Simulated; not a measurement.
# Pb2Nd2, PBE: a self-consistent calculation at fixed positions

Program: an electronic-structure code (development build), plane waves with its own PAW datasets. The cell is a known structure type with other elements put in, at an estimated volume. It was generated, and needn't be a real material.

## Input

Lengths are in Å, energies in eV and positions fractional. Keys for the starting density, mixing and convergence are left out.

```yaml
crystal:
  lattice:
    - [0.0, 4.00255584, 4.00255584]
    - [4.00255584, 0.0, 4.00255584]
    - [4.00255584, 4.00255584, 0.0]
  atoms:
    - { symbol: Pb, position: [0.5, 0.5, 0.5] }
    - { symbol: Pb, position: [0.75, 0.75, 0.75] }
    - { symbol: Nd, position: [0.0, 0.0, 0.0] }
    - { symbol: Nd, position: [0.25, 0.25, 0.25] }
kpoints:
  mp_grid: { grid: [4, 4, 4], shift: [0.0, 0.0, 0.0] }
magnetization:
  spin_polarized: true
scf:
  occupations: { method: tetrahedron }
hamiltonian:
  pseudopotentials: { kind: paw }
  xc: pbe
basis:
  ecutwfc: 420
```

## Result

- Free energy: -38475.4234 eV per cell, -9618.8559 eV per atom (its zero depends on the PAW datasets)
- Valence electrons: 56
- k-points at the start of the run: 36 (the crystal's symmetry wasn't imposed)
- Spin: collinear
- Total spin moment of the cell: about 8.9 μB

Electrons near each atom are the smooth valence density's integral over a sphere (radii in Å: Pb 1.40, Nd 1.40). The spheres may overlap, only waves up to 11 Å⁻¹ are summed, and the values aren't ionic charges. The spin moments are the program's own, from other spheres that don't overlap.

| Atom | Electrons | Spin moment, μB |
|---|---|---|
| Pb 1 | 12.04 | 0.10 |
| Pb 2 | 12.04 | 0.10 |
| Nd 3 | 11.63 | 3.90 |
| Nd 4 | 11.63 | 3.90 |

Long-wave Fourier components of the smooth valence density, as its integral over the cell times exp(-iG·r), in electrons:

| h k l | d, Å | Re | Im |
|---|---|---|---|
| 0 0 1 | 4.622 | -0.72 | 0.72 |
| 0 1 0 | 4.622 | -0.72 | 0.72 |
| 1 0 0 | 4.622 | -0.72 | 0.72 |
| 1 1 1 | 4.622 | -0.72 | -0.72 |
| 0 1 -1 | 2.830 | 26.3 | 0.00 |
| 1 0 -1 | 2.830 | 26.3 | 0.00 |
| 1 1 2 | 2.830 | 26.3 | 0.00 |
| 1 2 1 | 2.830 | 26.3 | 0.00 |
| 1 -1 0 | 2.830 | 26.3 | 0.00 |
| 2 1 1 | 2.830 | 26.3 | 0.00 |
| 0 1 2 | 2.414 | -0.85 | -0.85 |
| 0 2 1 | 2.414 | -0.85 | -0.85 |
| 1 0 2 | 2.414 | -0.85 | -0.85 |
| 1 1 -1 | 2.414 | -0.85 | 0.85 |

This state isn't known to be the ground state. An open f shell has many self-consistent states, and a run often ends in a higher one.
